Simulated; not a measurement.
# Bi4Re4S4, r2SCAN: a self-consistent calculation at fixed positions

Program: an electronic-structure code (development build), plane waves with its own PAW datasets. The cell is a known structure type with other elements put in, at an estimated volume. It was generated, and needn't be a real material.

## Input

Lengths are in Å, energies in eV and positions fractional. Keys for the starting density, mixing and convergence are left out.

```yaml
crystal:
  lattice:
    - [7.653901, 0.0, 0.0]
    - [0.0, 3.714431, 0.0]
    - [0.0, 0.0, 9.306099]
  atoms:
    - { symbol: Bi, position: [0.87147, 0.25, 0.37255] }
    - { symbol: Bi, position: [0.62853, 0.75, 0.87255] }
    - { symbol: Bi, position: [0.37147, 0.25, 0.12745] }
    - { symbol: Bi, position: [0.12853, 0.75, 0.62745] }
    - { symbol: Re, position: [0.01489, 0.75, 0.17185] }
    - { symbol: Re, position: [0.48511, 0.25, 0.67185] }
    - { symbol: Re, position: [0.51489, 0.75, 0.32815] }
    - { symbol: Re, position: [0.98511, 0.25, 0.82815] }
    - { symbol: S, position: [0.1694, 0.25, 0.4485] }
    - { symbol: S, position: [0.3306, 0.75, 0.9485] }
    - { symbol: S, position: [0.6694, 0.25, 0.0515] }
    - { symbol: S, position: [0.8306, 0.75, 0.5515] }
kpoints:
  mp_grid: { grid: [3, 5, 2], shift: [0.0, 0.0, 0.0] }
magnetization:
  spin_polarized: false
scf:
  occupations: { method: fermi_dirac }
  lower_state_search: "off"
hamiltonian:
  pseudopotentials: { kind: paw }
  xc: r2scan
basis:
  ecutwfc: 500
```

## Result

- Free energy: -96763.6874 eV per cell, -8063.6406 eV per atom (its zero depends on the PAW datasets)
- Energy extrapolated to zero smearing: -96763.3696 eV per cell
- Valence electrons: 144
- k-points at the start of the run: 12
- Spin: not polarised

Electrons near each atom are the smooth valence density's integral over a sphere (radii in Å: Bi 1.40, Re 1.40, S 1.32). The spheres may overlap, only waves up to 11 Å⁻¹ are summed, and the values aren't ionic charges.

| Atom | Electrons |
|---|---|
| Bi 1 | 13.07 |
| Bi 2 | 13.07 |
| Bi 3 | 13.07 |
| Bi 4 | 13.07 |
| Re 5 | 13.17 |
| Re 6 | 13.17 |
| Re 7 | 13.17 |
| Re 8 | 13.17 |
| S 9 | 5.54 |
| S 10 | 5.54 |
| S 11 | 5.54 |
| S 12 | 5.54 |

Long-wave Fourier components of the smooth valence density, as its integral over the cell times exp(-iG·r), in electrons:

| h k l | d, Å | Re | Im |
|---|---|---|---|
| 1 0 1 | 5.911 | -8.88 | 0.00 |
| 1 0 -1 | 5.911 | -8.88 | 0.00 |
| 0 0 2 | 4.653 | -13.6 | 0.00 |
| 1 0 2 | 3.976 | -24.4 | 0.00 |
| 1 0 -2 | 3.976 | 24.4 | 0.00 |
| 2 0 0 | 3.827 | 30.6 | 0.00 |
| 2 0 1 | 3.539 | 16.6 | 0.00 |
| 2 0 -1 | 3.539 | -16.6 | 0.00 |
| 0 1 1 | 3.450 | 3.08 | 0.00 |
| 0 1 -1 | 3.450 | -3.08 | 0.00 |
| 1 1 1 | 3.145 | -5.68 | 0.00 |
| 1 1 -1 | 3.145 | -5.68 | 0.00 |
| 1 -1 1 | 3.145 | 5.68 | 0.00 |
| 1 -1 -1 | 3.145 | 5.68 | 0.00 |

This state isn't known to be the ground state.
